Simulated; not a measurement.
# AgClBi2, a composed functional: a self-consistent calculation at fixed positions

Program: an electronic-structure code (development build), plane waves with its own PAW datasets. The cell is a known structure type with other elements put in, at an estimated volume. It was generated, and needn't be a real material.

## Input

Lengths are in Å, energies in eV and positions fractional. Keys for the starting density, mixing and convergence are left out.

```yaml
crystal:
  lattice:
    - [4.160132, 0.0, 0.0]
    - [-2.080066, 3.60278, 0.0]
    - [-2.080066, 1.200923, 7.21727]
  atoms:
    - { symbol: Ag, position: [0.5, 0.5, 0.5] }
    - { symbol: Cl, position: [0.0, 0.0, 0.0] }
    - { symbol: Bi, position: [0.26, 0.74, 0.78] }
    - { symbol: Bi, position: [0.74, 0.26, 0.22] }
kpoints:
  mp_grid: { grid: [5, 5, 3], shift: [0.0, 0.0, 0.0] }
magnetization:
  spin_polarized: false
scf:
  occupations: { method: fermi_dirac }
  lower_state_search: "off"
hamiltonian:
  pseudopotentials: { kind: paw }
  xc: { exchange: pbe, correlation: pbe }
basis:
  ecutwfc: 420
```

## Result

- Free energy: -33462.0145 eV per cell, -8365.5036 eV per atom (its zero depends on the PAW datasets)
- Energy extrapolated to zero smearing: -33461.9655 eV per cell
- Valence electrons: 56
- k-points at the start of the run: 24
- Spin: not polarised

Electrons near each atom are the smooth valence density's integral over a sphere (radii in Å: Ag 1.40, Cl 1.28, Bi 1.40). The spheres may overlap, only waves up to 11 Å⁻¹ are summed, and the values aren't ionic charges.

| Atom | Electrons |
|---|---|
| Ag 1 | 17.94 |
| Cl 2 | 6.26 |
| Bi 3 | 12.68 |
| Bi 4 | 12.68 |

Long-wave Fourier components of the smooth valence density, as its integral over the cell times exp(-iG·r), in electrons:

| h k l | d, Å | Re | Im |
|---|---|---|---|
| 0 0 1 | 7.217 | -6.53 | 0.00 |
| 0 0 2 | 3.609 | 1.19 | 0.00 |
| 1 0 0 | 3.554 | -11.0 | 0.00 |
| 1 -1 -1 | 3.554 | -11.0 | 0.00 |
| 0 1 0 | 3.554 | -11.0 | 0.00 |
| 1 0 -1 | 3.418 | 0.14 | 0.00 |
| 1 -1 0 | 3.418 | 0.15 | 0.00 |
| 0 1 1 | 3.418 | 0.14 | 0.00 |
| 1 0 1 | 2.999 | 31.2 | 0.00 |
| 1 -1 -2 | 2.999 | 31.2 | 0.00 |
| 0 1 -1 | 2.999 | 31.2 | 0.00 |
| 0 1 2 | 2.770 | -13.2 | 0.00 |
| 1 0 -2 | 2.770 | -13.2 | 0.00 |
| 1 -1 1 | 2.770 | -13.2 | 0.00 |

This state isn't known to be the ground state.
